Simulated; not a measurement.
# LiOCl2, a composed functional: a self-consistent calculation at fixed positions

Program: an electronic-structure code (development build), plane waves with its own PAW datasets. The system is an isolated atom, molecule or cluster in a periodic box.

## Input

Lengths are in Å, energies in eV and positions fractional. Keys for the starting density, mixing and convergence are left out.

```yaml
crystal:
  lattice:
    - [12.793088, 0.0, 0.0]
    - [0.0, 14.688464, 0.0]
    - [0.0, 0.0, 13.286078]
  atoms:
    - { symbol: Li, position: [0.50301446, 0.478712615, 0.513838812] }
    - { symbol: O, position: [0.425909924, 0.462877439, 0.410106214] }
    - { symbol: Cl, position: [0.574090076, 0.370951182, 0.589893786] }
    - { symbol: Cl, position: [0.524532447, 0.629048818, 0.560592923] }
kpoints:
  mp_grid: { grid: [1, 1, 1], shift: [0.0, 0.0, 0.0] }
magnetization:
  spin_polarized: false
scf:
  occupations: { method: methfessel_paxton, width: 0.0418 }
  lower_state_search: "off"
hamiltonian:
  pseudopotentials: { kind: paw }
  xc: { exchange: slater, correlation: lyp }
basis:
  ecutwfc: 420
```

## Result

- Free energy: -2794.3738 eV per cell, -698.5935 eV per atom (its zero depends on the PAW datasets)
- Energy extrapolated to zero smearing: -2794.3690 eV per cell
- Valence electrons: 23
- k-points at the start of the run: 1
- Spin: not polarised

Electrons near each atom are the smooth valence density's integral over a sphere (radii in Å: Li 1.40, O 0.95, Cl 1.28). The spheres may overlap, only waves up to 11 Å⁻¹ are summed, and the values aren't ionic charges.

| Atom | Electrons |
|---|---|
| Li 1 | 3.86 |
| O 2 | 5.14 |
| Cl 3 | 5.93 |
| Cl 4 | 5.88 |

Long-wave Fourier components of the smooth valence density, as its integral over the cell times exp(-iG·r), in electrons:

| h k l | d, Å | Re | Im |
|---|---|---|---|
| 0 1 0 | 14.688 | -17.9 | -1.76 |
| 0 0 1 | 13.286 | -19.8 | 3.16 |
| 1 0 0 | 12.793 | -20.8 | 1.42 |
| 0 1 1 | 9.853 | 15.6 | -0.14 |
| 0 1 -1 | 9.853 | 15.4 | 2.35 |
| 1 1 0 | 9.647 | 17.0 | 0.94 |
| 1 -1 0 | 9.647 | 15.4 | -1.31 |
| 1 0 1 | 9.215 | 14.5 | -4.14 |
| 1 0 -1 | 9.215 | 21.3 | 1.69 |
| 1 1 1 | 7.806 | -11.9 | 1.95 |
| 1 1 -1 | 7.806 | -17.4 | -2.79 |
| 1 -1 1 | 7.806 | -10.9 | 0.82 |
| 1 -1 -1 | 7.806 | -16.0 | 0.76 |
| 0 2 0 | 7.344 | 6.92 | 3.26 |

This state isn't known to be the ground state.
